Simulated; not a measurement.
# Sc2Ge2Au2, PBE: a self-consistent calculation at fixed positions

Program: an electronic-structure code (development build), plane waves with its own PAW datasets. The cell is strained, with displaced atoms. It was generated, and needn't be a real material.

## Input

Lengths are in Å, energies in eV and positions fractional. Keys for the starting density, mixing and convergence are left out.

```yaml
crystal:
  lattice:
    - [2.104904, 3.716232, -0.004532]
    - [-2.177198, 3.75797, 0.020771]
    - [-0.040207, 0.014898, 6.921639]
  atoms:
    - { symbol: Sc, position: [0.020329, 0.953592, 0.980217] }
    - { symbol: Sc, position: [0.044628, 0.979002, 0.520733] }
    - { symbol: Ge, position: [0.335898, 0.30123, 0.306853] }
    - { symbol: Ge, position: [0.68841, 0.638972, 0.826433] }
    - { symbol: Au, position: [0.357048, 0.319254, 0.696954] }
    - { symbol: Au, position: [0.661243, 0.669574, 0.19916] }
kpoints:
  mp_grid: { grid: [5, 5, 3], shift: [0.0, 0.5, 0.5] }
magnetization:
  spin_polarized: false
scf:
  occupations: { method: fermi_dirac, width: 0.0379 }
  lower_state_search: "off"
hamiltonian:
  pseudopotentials: { kind: paw }
  xc: pbe
basis:
  ecutwfc: 420
```

## Result

- Free energy: -39164.1150 eV per cell, -6527.3525 eV per atom (its zero depends on the PAW datasets)
- Energy extrapolated to zero smearing: -39164.1121 eV per cell
- Valence electrons: 88
- k-points at the start of the run: 38
- Spin: not polarised

Electrons near each atom are the smooth valence density's integral over a sphere (radii in Å: Sc 1.40, Ge 1.40, Au 1.40). The spheres may overlap, only waves up to 11 Å⁻¹ are summed, and the values aren't ionic charges.

| Atom | Electrons |
|---|---|
| Sc 1 | 9.63 |
| Sc 2 | 9.57 |
| Ge 3 | 13.15 |
| Ge 4 | 13.26 |
| Au 5 | 18.12 |
| Au 6 | 18.11 |

Long-wave Fourier components of the smooth valence density, as the integral over the cell of the density times exp(-iG·r), in electrons:

| h k l | d, Å | Re | Im |
|---|---|---|---|
| 0 0 1 | 6.921 | 1.23 | 1.72 |
| 0 1 0 | 3.746 | -8.36 | 0.74 |
| 1 1 0 | 3.736 | -10.3 | -0.96 |
| 1 0 0 | 3.684 | -10.9 | -1.35 |
| 0 0 2 | 3.461 | -21.0 | -0.56 |
| 0 1 1 | 3.312 | 2.73 | 15.1 |
| 1 1 1 | 3.294 | -5.91 | -7.71 |
| 1 1 -1 | 3.282 | 5.96 | -16.1 |
| 0 1 -1 | 3.278 | -7.21 | 15.6 |
| 1 0 -1 | 3.263 | -2.51 | 12.9 |
| 1 0 1 | 3.241 | 3.93 | 17.0 |
| 0 1 2 | 2.558 | 22.0 | 3.63 |
| 1 1 2 | 2.544 | 26.1 | -2.10 |
| 1 1 -2 | 2.534 | 22.2 | 1.06 |

This state isn't known to be the ground state.
